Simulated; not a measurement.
# Ti4Cl4O4, r2SCAN +U: a self-consistent calculation at fixed positions

Program: an electronic-structure code (development build), plane waves with its own PAW datasets. The cell matches entry 1538554 of the Crystallography Open Database, at 0.967 times its volume per atom.

## Input

Lengths are in Å, energies in eV and positions fractional. Keys for the starting density, mixing and convergence are left out.

```yaml
crystal:
  lattice:
    - [3.74732679, 0.0, 0.0]
    - [0.0, 3.34194315, 0.0]
    - [0.0, 0.0, 15.87917369]
  atoms:
    - { symbol: Ti, position: [0.0, 0.5, 0.061] }
    - { symbol: Ti, position: [0.0, 0.5, 0.561] }
    - { symbol: Ti, position: [0.5, 0.0, 0.439] }
    - { symbol: Ti, position: [0.5, 0.0, 0.939] }
    - { symbol: Cl, position: [0.0, 0.0, 0.16] }
    - { symbol: Cl, position: [0.0, 0.0, 0.66] }
    - { symbol: Cl, position: [0.5, 0.5, 0.34] }
    - { symbol: Cl, position: [0.5, 0.5, 0.84] }
    - { symbol: O, position: [0.0, 0.0, 0.4675] }
    - { symbol: O, position: [0.0, 0.0, 0.9675] }
    - { symbol: O, position: [0.5, 0.5, 0.0325] }
    - { symbol: O, position: [0.5, 0.5, 0.5325] }
kpoints:
  mp_grid: { grid: [5, 5, 2], shift: [0.5, 0.0, 0.0] }
magnetization:
  spin_polarized: true
scf:
  occupations: { method: cold, width: 0.1209 }
hamiltonian:
  pseudopotentials: { kind: paw }
  xc: r2scan
  hubbard:
    projectors: all-electron-ortho-atomic
    sites: [{ species: Ti, l: d, u_eff: 4.78 }]
basis:
  ecutwfc: 500
```

## Result

- Free energy: -16635.1785 eV per cell, -1386.2649 eV per atom (its zero depends on the PAW datasets)
- Energy extrapolated to zero smearing: -16635.1785 eV per cell
- Valence electrons: 100
- k-points at the start of the run: 18
- Spin: collinear
- Total spin moment of the cell: about 4.0 μB

Electrons near each atom are the smooth valence density's integral over a sphere (radii in Å: Ti 1.40, Cl 1.28, O 0.95). The spheres may overlap, only waves up to 11 Å⁻¹ are summed, and the values aren't ionic charges. The spin moments are the program's own, from other spheres that don't overlap.

| Atom | Electrons | Spin moment, μB |
|---|---|---|
| Ti 1 | 11.42 | 0.69 |
| Ti 2 | 11.42 | 0.69 |
| Ti 3 | 11.42 | 0.69 |
| Ti 4 | 11.42 | 0.69 |
| Cl 5 | 6.40 | 0.01 |
| Cl 6 | 6.40 | 0.01 |
| Cl 7 | 6.40 | 0.01 |
| Cl 8 | 6.40 | 0.01 |
| O 9 | 5.87 | -0.02 |
| O 10 | 5.87 | -0.02 |
| O 11 | 5.87 | -0.02 |
| O 12 | 5.87 | -0.02 |

Long-wave Fourier components of the smooth valence density, as its integral over the cell times exp(-iG·r), in electrons:

| h k l | d, Å | Re | Im |
|---|---|---|---|
| 0 0 2 | 7.940 | 41.7 | 0.00 |
| 0 0 4 | 3.970 | 3.31 | 0.00 |
| 1 0 2 | 3.389 | 0.00 | -28.9 |
| 1 0 -2 | 3.389 | 0.00 | 28.9 |
| 0 1 2 | 3.080 | 0.00 | 14.2 |
| 0 1 -2 | 3.080 | 0.00 | -14.2 |
| 1 0 4 | 2.725 | 0.00 | -5.10 |
| 1 0 -4 | 2.725 | 0.00 | 5.10 |
| 0 0 6 | 2.647 | -0.49 | 0.00 |
| 0 1 4 | 2.557 | 0.00 | 45.0 |
| 0 1 -4 | 2.557 | 0.00 | -45.0 |
| 1 1 0 | 2.494 | 1.48 | 0.00 |
| 1 -1 0 | 2.494 | 1.48 | 0.00 |
| 1 1 2 | 2.380 | -6.86 | 0.00 |

This state isn't known to be the ground state.
